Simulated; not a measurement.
# Au2Pb2Tb2Al, PBE: a self-consistent calculation at fixed positions

Program: an electronic-structure code (development build), plane waves with its own PAW datasets. The cell is a crystal's, with a point defect. It was generated, and needn't be a real material.

## Input

Lengths are in Å, energies in eV and positions fractional. Keys for the starting density, mixing and convergence are left out.

```yaml
crystal:
  lattice:
    - [-3.262814, 6.834713, 3.535007]
    - [3.567351, 0.124738, 3.590069]
    - [3.570905, 3.51081, 0.121183]
  atoms:
    - { symbol: Au, position: [0.137928, 0.419071, 0.199941] }
    - { symbol: Au, position: [0.616114, 0.851606, 0.259818] }
    - { symbol: Pb, position: [0.001055, 0.040639, 0.982058] }
    - { symbol: Pb, position: [0.514392, 0.479121, 0.995595] }
    - { symbol: Tb, position: [0.24723, 0.748529, 0.505484] }
    - { symbol: Tb, position: [0.744111, 0.218557, 0.520968] }
    - { symbol: Al, position: [0.373313, 0.127288, 0.734175] }
kpoints:
  mp_grid: { grid: [3, 4, 5], shift: [0.0, 0.0, 0.0] }
magnetization:
  spin_polarized: false
scf:
  occupations: { method: fermi_dirac }
  lower_state_search: "off"
hamiltonian:
  pseudopotentials: { kind: paw }
  xc: pbe
basis:
  ecutwfc: 420
```

## Result

- Free energy: -70529.3939 eV per cell, -10075.6277 eV per atom (its zero depends on the PAW datasets)
- Energy extrapolated to zero smearing: -70528.5559 eV per cell
- Valence electrons: 107
- k-points at the start of the run: 31
- Spin: not polarised

Electrons near each atom are the smooth valence density's integral over a sphere (radii in Å: Au 1.40, Pb 1.40, Tb 1.40, Al 1.40). The spheres may overlap, only waves up to 11 Å⁻¹ are summed, and the values aren't ionic charges.

| Atom | Electrons |
|---|---|
| Au 1 | 17.91 |
| Au 2 | 17.94 |
| Pb 3 | 12.09 |
| Pb 4 | 12.13 |
| Tb 5 | 16.99 |
| Tb 6 | 16.90 |
| Al 7 | 2.02 |

Long-wave Fourier components of the smooth valence density, as its integral over the cell times exp(-iG·r), in electrons:

| h k l | d, Å | Re | Im |
|---|---|---|---|
| 1 0 0 | 7.872 | -3.68 | -2.37 |
| 0 1 1 | 4.316 | 0.09 | -1.48 |
| 0 1 0 | 4.225 | -0.73 | 0.20 |
| 1 1 1 | 4.171 | -10.2 | 25.8 |
| 1 0 1 | 4.157 | 2.62 | -1.25 |
| 0 0 1 | 3.985 | -5.25 | -23.1 |
| 1 -1 0 | 3.975 | -10.6 | 29.5 |
| 2 0 0 | 3.936 | -9.57 | -30.4 |
| 1 1 0 | 3.513 | 16.4 | 3.45 |
| 1 -1 -1 | 3.488 | 15.6 | 1.27 |
| 2 0 1 | 3.429 | 15.7 | -3.93 |
| 2 1 1 | 3.270 | 4.00 | -3.21 |
| 1 0 -1 | 3.156 | 4.81 | -4.32 |
| 2 -1 0 | 3.119 | -3.34 | 6.00 |

This state isn't known to be the ground state.
